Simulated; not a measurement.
# Co2MoB4, PBE: a self-consistent calculation at fixed positions

Program: an electronic-structure code (development build), plane waves with its own PAW datasets. The cell matches entry 1511696 of the Crystallography Open Database, at 1.002 times its volume per atom.

## Input

Lengths are in Å, energies in eV and positions fractional. Keys for the starting density, mixing and convergence are left out.

```yaml
crystal:
  lattice:
    - [-1.54053824, 6.2892386, 1.51001767]
    - [1.54053824, -6.2892386, 1.51001767]
    - [1.54053824, 6.2892386, -1.51001767]
  atoms:
    - { symbol: Co, position: [0.18, 0.0, 0.18] }
    - { symbol: Co, position: [0.82, 0.0, 0.82] }
    - { symbol: Mo, position: [0.5, 0.5, 0.0] }
    - { symbol: B, position: [0.375, 0.0, 0.375] }
    - { symbol: B, position: [0.625, 0.0, 0.625] }
    - { symbol: B, position: [0.944, 0.5, 0.444] }
    - { symbol: B, position: [0.056, 0.5, 0.556] }
kpoints:
  mp_grid: { grid: [6, 8, 6], shift: [0.5, 0.5, 0.0] }
magnetization:
  spin_polarized: false
scf:
  occupations: { method: fermi_dirac }
hamiltonian:
  pseudopotentials: { kind: paw }
  xc: pbe
basis:
  ecutwfc: 420
```

## Result

- Free energy: -15831.8060 eV per cell, -2261.6866 eV per atom (its zero depends on the PAW datasets)
- Energy extrapolated to zero smearing: -15831.7470 eV per cell
- Valence electrons: 60
- k-points at the start of the run: 144
- Spin: not polarised

Electrons near each atom are the smooth valence density's integral over a sphere (radii in Å: Co 1.39, Mo 1.40, B 1.15). The spheres may overlap, only waves up to 11 Å⁻¹ are summed, and the values aren't ionic charges.

| Atom | Electrons |
|---|---|
| Co 1 | 16.96 |
| Co 2 | 16.96 |
| Mo 3 | 13.62 |
| B 4 | 3.34 |
| B 5 | 3.34 |
| B 6 | 4.11 |
| B 7 | 4.11 |

Long-wave Fourier components of the smooth valence density, as its integral over the cell times exp(-iG·r), in electrons:

| h k l | d, Å | Re | Im |
|---|---|---|---|
| 1 -1 1 | 6.289 | -4.22 | 0.00 |
| 2 -2 2 | 3.145 | 0.78 | 0.00 |
| 1 -1 0 | 2.993 | 13.8 | 0.00 |
| 0 0 1 | 2.993 | 13.8 | 0.00 |
| 0 1 -1 | 2.937 | 3.81 | 0.00 |
| 1 0 0 | 2.937 | 3.81 | 0.00 |
| 2 -2 1 | 2.483 | -15.4 | 0.00 |
| 1 -1 2 | 2.483 | -15.4 | 0.00 |
| 1 -2 2 | 2.450 | -25.3 | 0.00 |
| 2 -1 1 | 2.450 | -25.3 | 0.00 |
| 0 1 0 | 2.157 | 15.1 | 0.00 |
| 1 0 -1 | 2.157 | 15.1 | 0.00 |
| 3 -3 3 | 2.096 | 21.5 | 0.00 |
| 1 -2 1 | 2.040 | -17.8 | 0.00 |

This state isn't known to be the ground state.
